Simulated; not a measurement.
# Be4Sn8, r2SCAN: a self-consistent calculation at fixed positions

Program: an electronic-structure code (development build), plane waves with its own PAW datasets. The cell is a slab in vacuum. It was generated, and needn't be a real material.

## Input

Lengths are in Å, energies in eV and positions fractional. Keys for the starting density, mixing and convergence are left out.

```yaml
crystal:
  lattice:
    - [4.260566, 0.0, 0.0]
    - [2.212127, -3.58287, 0.0]
    - [0.0, 0.0, 28.97328809]
  atoms:
    - { symbol: Be, position: [0.169726, 0.176033, 0.3270912] }
    - { symbol: Be, position: [0.443364, 0.553944, 0.4463926] }
    - { symbol: Be, position: [0.804509, 0.928485, 0.55752832] }
    - { symbol: Be, position: [0.087794, 0.26788, 0.68125382] }
    - { symbol: Sn, position: [0.43001, 0.540332, 0.35466932] }
    - { symbol: Sn, position: [0.850838, 0.828049, 0.47556043] }
    - { symbol: Sn, position: [0.097188, 0.229415, 0.58773502] }
    - { symbol: Sn, position: [0.426805, 0.598562, 0.70662633] }
    - { symbol: Sn, position: [0.802997, 0.876132, 0.29337368] }
    - { symbol: Sn, position: [0.178883, 0.159472, 0.40765022] }
    - { symbol: Sn, position: [0.467983, 0.509052, 0.52841346] }
    - { symbol: Sn, position: [0.822227, 0.878892, 0.64695822] }
kpoints:
  mp_grid: { grid: [5, 5, 1], shift: [0.0, 0.5, 0.0] }
magnetization:
  spin_polarized: false
scf:
  occupations: { method: cold, width: 0.1918 }
  lower_state_search: "off"
hamiltonian:
  pseudopotentials: { kind: paw }
  xc: r2scan
efield:
  axis: 3
  dipole_correction: true
basis:
  ecutwfc: 500
```

## Result

- Free energy: -48673.3962 eV per cell, -4056.1164 eV per atom (its zero depends on the PAW datasets)
- Energy extrapolated to zero smearing: -48673.3933 eV per cell
- Valence electrons: 120
- k-points at the start of the run: 13
- Spin: not polarised

Electrons near each atom are the smooth valence density's integral over a sphere (radii in Å: Be 1.31, Sn 1.40). The spheres may overlap, only waves up to 11 Å⁻¹ are summed, and the values aren't ionic charges.

| Atom | Electrons |
|---|---|
| Be 1 | 2.13 |
| Be 2 | 2.18 |
| Be 3 | 2.32 |
| Be 4 | 1.97 |
| Sn 5 | 12.53 |
| Sn 6 | 12.57 |
| Sn 7 | 12.50 |
| Sn 8 | 12.35 |
| Sn 9 | 12.28 |
| Sn 10 | 12.54 |
| Sn 11 | 12.65 |
| Sn 12 | 12.47 |

Long-wave Fourier components of the smooth valence density, as its integral over the cell times exp(-iG·r), in electrons:

| h k l | d, Å | Re | Im |
|---|---|---|---|
| 0 0 1 | 28.973 | -80.6 | 0.18 |
| 0 0 2 | 14.487 | 7.44 | -0.19 |
| 0 0 3 | 9.658 | 25.3 | 0.43 |
| 0 0 4 | 7.243 | -6.47 | -1.40 |
| 0 0 5 | 5.795 | -15.3 | 2.80 |
| 0 0 6 | 4.829 | 8.80 | -3.51 |
| 0 0 7 | 4.139 | 6.42 | 2.70 |
| 1 1 0 | 3.699 | 7.43 | 10.8 |
| 1 1 1 | 3.669 | 1.61 | 1.11 |
| 1 1 -1 | 3.669 | -7.55 | -10.2 |
| 1 0 0 | 3.625 | -0.97 | 0.25 |
| 0 0 8 | 3.622 | -3.79 | -0.70 |
| 1 0 1 | 3.597 | -0.60 | 1.12 |
| 1 0 -1 | 3.597 | -3.87 | 3.27 |

This state isn't known to be the ground state.
